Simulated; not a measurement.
# N5Ce4Si2, a composed functional: a self-consistent calculation at fixed positions

Program: an electronic-structure code (development build), plane waves with its own PAW datasets. The cell is a known structure type with other elements put in, at an estimated volume. It was generated, and needn't be a real material.

## Input

Lengths are in Å, energies in eV and positions fractional. Keys for the starting density, mixing and convergence are left out.

```yaml
crystal:
  lattice:
    - [0.0, 3.682366, 0.0]
    - [6.380144, -1.841183, 0.0]
    - [-0.4213, 1.841183, -7.177461]
  atoms:
    - { symbol: "N", position: [0.2954, 0.195, 0.6042] }
    - { symbol: "N", position: [0.7046, 0.805, 0.3958] }
    - { symbol: Ce, position: [0.68961, 0.26407, 0.88485] }
    - { symbol: Ce, position: [0.31039, 0.73593, 0.11515] }
    - { symbol: "N", position: [0.0, 0.0, 0.0] }
    - { symbol: Ce, position: [0.07679, 0.8076, 0.65402] }
    - { symbol: Ce, position: [0.92321, 0.1924, 0.34598] }
    - { symbol: Si, position: [0.4137, 0.4363, 0.6089] }
    - { symbol: Si, position: [0.5863, 0.5637, 0.3911] }
    - { symbol: "N", position: [0.6169, 0.4391, 0.2053] }
    - { symbol: "N", position: [0.3831, 0.5609, 0.7947] }
kpoints:
  mp_grid: { grid: [5, 3, 3], shift: [0.5, 0.5, 0.5] }
magnetization:
  spin_polarized: false
scf:
  occupations: { method: fermi_dirac }
  lower_state_search: standard
hamiltonian:
  pseudopotentials: { kind: paw }
  xc: { exchange: r2scan, correlation: pbesol }
total_charge: -2
basis:
  ecutwfc: 500
```

## Result

- Free energy: -29593.0906 eV per cell, -2690.2810 eV per atom (its zero depends on the PAW datasets)
- Energy extrapolated to zero smearing: -29592.8647 eV per cell
- Valence electrons: 83
- k-points at the start of the run: 23
- Spin: not polarised

Electrons near each atom are the smooth valence density's integral over a sphere (radii in Å: N 1.02, Ce 1.40, Si 1.40). The spheres may overlap, only waves up to 11 Å⁻¹ are summed, and the values aren't ionic charges.

| Atom | Electrons |
|---|---|
| N 1 | 5.25 |
| N 2 | 5.25 |
| Ce 3 | 9.47 |
| Ce 4 | 9.47 |
| N 5 | 4.76 |
| Ce 6 | 9.51 |
| Ce 7 | 9.51 |
| Si 8 | 6.98 |
| Si 9 | 6.98 |
| N 10 | 5.27 |
| N 11 | 5.27 |

Long-wave Fourier components of the smooth valence density, as its integral over the cell times exp(-iG·r), in electrons:

| h k l | d, Å | Re | Im |
|---|---|---|---|
| 0 0 1 | 7.178 | -1.55 | 0.00 |
| 0 1 0 | 6.369 | -1.36 | 0.00 |
| 0 1 -1 | 4.909 | -2.09 | 0.00 |
| 0 1 1 | 4.631 | 0.49 | 0.00 |
| 0 0 2 | 3.589 | -2.62 | 0.00 |
| 1 0 0 | 3.448 | -0.90 | 0.00 |
| 1 -1 1 | 3.448 | -0.90 | 0.00 |
| 1 0 1 | 3.422 | 5.09 | 0.00 |
| 1 -1 0 | 3.422 | 5.09 | 0.00 |
| 0 1 -2 | 3.208 | -1.82 | 0.00 |
| 0 2 0 | 3.185 | -12.1 | 0.00 |
| 0 1 2 | 3.051 | 16.6 | 0.00 |
| 0 2 -1 | 2.976 | 4.54 | 0.00 |
| 1 0 -1 | 2.867 | -8.75 | 0.00 |

This state isn't known to be the ground state.
